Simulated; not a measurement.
# TbS2Rb, PBE: a self-consistent calculation at fixed positions

Program: an electronic-structure code (development build), plane waves with its own PAW datasets. The cell is strained, with displaced atoms. It was generated, and needn't be a real material.

## Input

Lengths are in Å, energies in eV and positions fractional. Keys for the starting density, mixing and convergence are left out.

```yaml
crystal:
  lattice:
    - [2.067522, 3.666352, 0.018822]
    - [-2.16278, 3.72135, -0.017173]
    - [-2.06376, 1.260558, 7.640207]
  atoms:
    - { symbol: Tb, position: [0.536097, 0.967886, 0.501206] }
    - { symbol: S, position: [0.28432, 0.607001, 0.717593] }
    - { symbol: S, position: [0.835913, 0.379945, 0.333221] }
    - { symbol: Rb, position: [0.055445, 0.882483, 0.009942] }
kpoints:
  mp_grid: { grid: [5, 5, 3], shift: [0.0, 0.5, 0.5] }
magnetization:
  spin_polarized: false
scf:
  occupations: { method: fermi_dirac }
  lower_state_search: "off"
hamiltonian:
  pseudopotentials: { kind: paw }
  xc: pbe
basis:
  ecutwfc: 420
```

## Result

- Free energy: -15016.4252 eV per cell, -3754.1063 eV per atom (its zero depends on the PAW datasets)
- Energy extrapolated to zero smearing: -15016.0125 eV per cell
- Valence electrons: 40
- k-points at the start of the run: 38
- Spin: not polarised

Electrons near each atom are the smooth valence density's integral over a sphere (radii in Å: Tb 1.40, S 1.32, Rb 1.40). The spheres may overlap, only waves up to 11 Å⁻¹ are summed, and the values aren't ionic charges.

| Atom | Electrons |
|---|---|
| Tb 1 | 16.80 |
| S 2 | 5.31 |
| S 3 | 5.35 |
| Rb 4 | 7.49 |

Long-wave Fourier components of the smooth valence density, as its integral over the cell times exp(-iG·r), in electrons:

| h k l | d, Å | Re | Im |
|---|---|---|---|
| 0 0 1 | 7.657 | -13.3 | 0.30 |
| 0 0 2 | 3.829 | 13.5 | 0.90 |
| 0 1 1 | 3.655 | -11.4 | 0.99 |
| 1 1 0 | 3.646 | -4.78 | 1.02 |
| 1 0 0 | 3.594 | -6.85 | 0.78 |
| 0 1 0 | 3.547 | 11.2 | 5.80 |
| 1 1 1 | 3.517 | 11.8 | 4.42 |
| 1 0 -1 | 3.446 | 10.8 | -2.72 |
| 1 1 -1 | 3.105 | 19.2 | 1.11 |
| 0 1 2 | 3.096 | 20.8 | 3.13 |
| 1 0 1 | 3.089 | 19.7 | -7.01 |
| 0 1 -1 | 2.908 | -3.97 | 1.40 |
| 1 1 2 | 2.879 | -6.77 | 0.92 |
| 1 0 -2 | 2.827 | -4.56 | 1.35 |

This state isn't known to be the ground state.
